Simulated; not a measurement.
# In3YbF8Ag2Na2, PBE: a self-consistent calculation at fixed positions

Program: an electronic-structure code (development build), plane waves with its own PAW datasets. The cell is a stack of two films. It was generated, and needn't be a real material.

## Input

Lengths are in Å, energies in eV and positions fractional. Keys for the starting density, mixing and convergence are left out.

```yaml
crystal:
  lattice:
    - [4.683728, 0.101819, -0.099246]
    - [-0.120977, -5.980344, -0.066246]
    - [-0.169685, 0.095328, 8.498241]
  atoms:
    - { symbol: In, position: [0.558215, 0.974747, 0.116621] }
    - { symbol: In, position: [0.013175, 0.227825, 0.251285] }
    - { symbol: In, position: [0.061777, 0.725866, 0.266436] }
    - { symbol: Yb, position: [0.549572, 0.477956, 0.083091] }
    - { symbol: F, position: [0.463756, 0.088997, 0.925215] }
    - { symbol: F, position: [0.57457, 0.656175, 0.887137] }
    - { symbol: F, position: [0.131634, 0.783194, 0.899128] }
    - { symbol: F, position: [0.923996, 0.259356, 0.939145] }
    - { symbol: F, position: [0.443666, 0.769647, 0.620311] }
    - { symbol: F, position: [0.622942, 0.266072, 0.638006] }
    - { symbol: F, position: [0.160002, 0.13642, 0.621073] }
    - { symbol: F, position: [0.933735, 0.585173, 0.629792] }
    - { symbol: Ag, position: [0.815058, 0.430523, 0.465089] }
    - { symbol: Ag, position: [0.293078, 0.963711, 0.430384] }
    - { symbol: Na, position: [0.247071, 0.476522, 0.756823] }
    - { symbol: Na, position: [0.759366, 0.956694, 0.764003] }
kpoints:
  mp_grid: { grid: [4, 3, 2], shift: [0.0, 0.0, 0.5] }
magnetization:
  spin_polarized: false
scf:
  occupations: { method: fermi_dirac }
  lower_state_search: "off"
hamiltonian:
  pseudopotentials: { kind: paw }
  xc: pbe
basis:
  ecutwfc: 420
```

## Result

- Free energy: -55205.2425 eV per cell, -3450.3277 eV per atom (its zero depends on the PAW datasets)
- Energy extrapolated to zero smearing: -55205.1232 eV per cell
- Valence electrons: 175
- k-points at the start of the run: 12
- Spin: not polarised

Electrons near each atom are the smooth valence density's integral over a sphere (radii in Å: In 1.40, Yb 1.40, F 0.96, Ag 1.40, Na 1.40). The spheres may overlap, only waves up to 11 Å⁻¹ are summed, and the values aren't ionic charges.

| Atom | Electrons |
|---|---|
| In 1 | 11.89 |
| In 2 | 11.72 |
| In 3 | 11.84 |
| Yb 4 | 22.20 |
| F 5 | 6.78 |
| F 6 | 6.74 |
| F 7 | 6.61 |
| F 8 | 6.62 |
| F 9 | 6.67 |
| F 10 | 6.68 |
| F 11 | 6.67 |
| F 12 | 6.87 |
| Ag 13 | 18.90 |
| Ag 14 | 18.45 |
| Na 15 | 8.76 |
| Na 16 | 8.54 |

Long-wave Fourier components of the smooth valence density, as its integral over the cell times exp(-iG·r), in electrons:

| h k l | d, Å | Re | Im |
|---|---|---|---|
| 0 0 1 | 8.491 | -1.45 | -3.43 |
| 0 1 0 | 5.975 | -7.64 | -3.21 |
| 0 1 -1 | 4.942 | -2.76 | 2.86 |
| 0 1 1 | 4.833 | -9.01 | 1.69 |
| 1 0 0 | 4.678 | -9.43 | 3.42 |
| 0 0 2 | 4.245 | 10.1 | -7.19 |
| 1 0 -1 | 4.172 | -23.8 | 13.6 |
| 1 0 1 | 4.027 | -26.9 | 3.87 |
| 1 -1 0 | 3.762 | -17.8 | -16.9 |
| 1 1 0 | 3.609 | 10.1 | -29.1 |
| 0 1 -2 | 3.500 | 0.42 | -22.7 |
| 1 -1 -1 | 3.464 | 38.1 | 17.2 |
| 0 1 2 | 3.423 | -14.8 | 7.34 |
| 1 -1 1 | 3.416 | 6.23 | 22.8 |

This state isn't known to be the ground state.
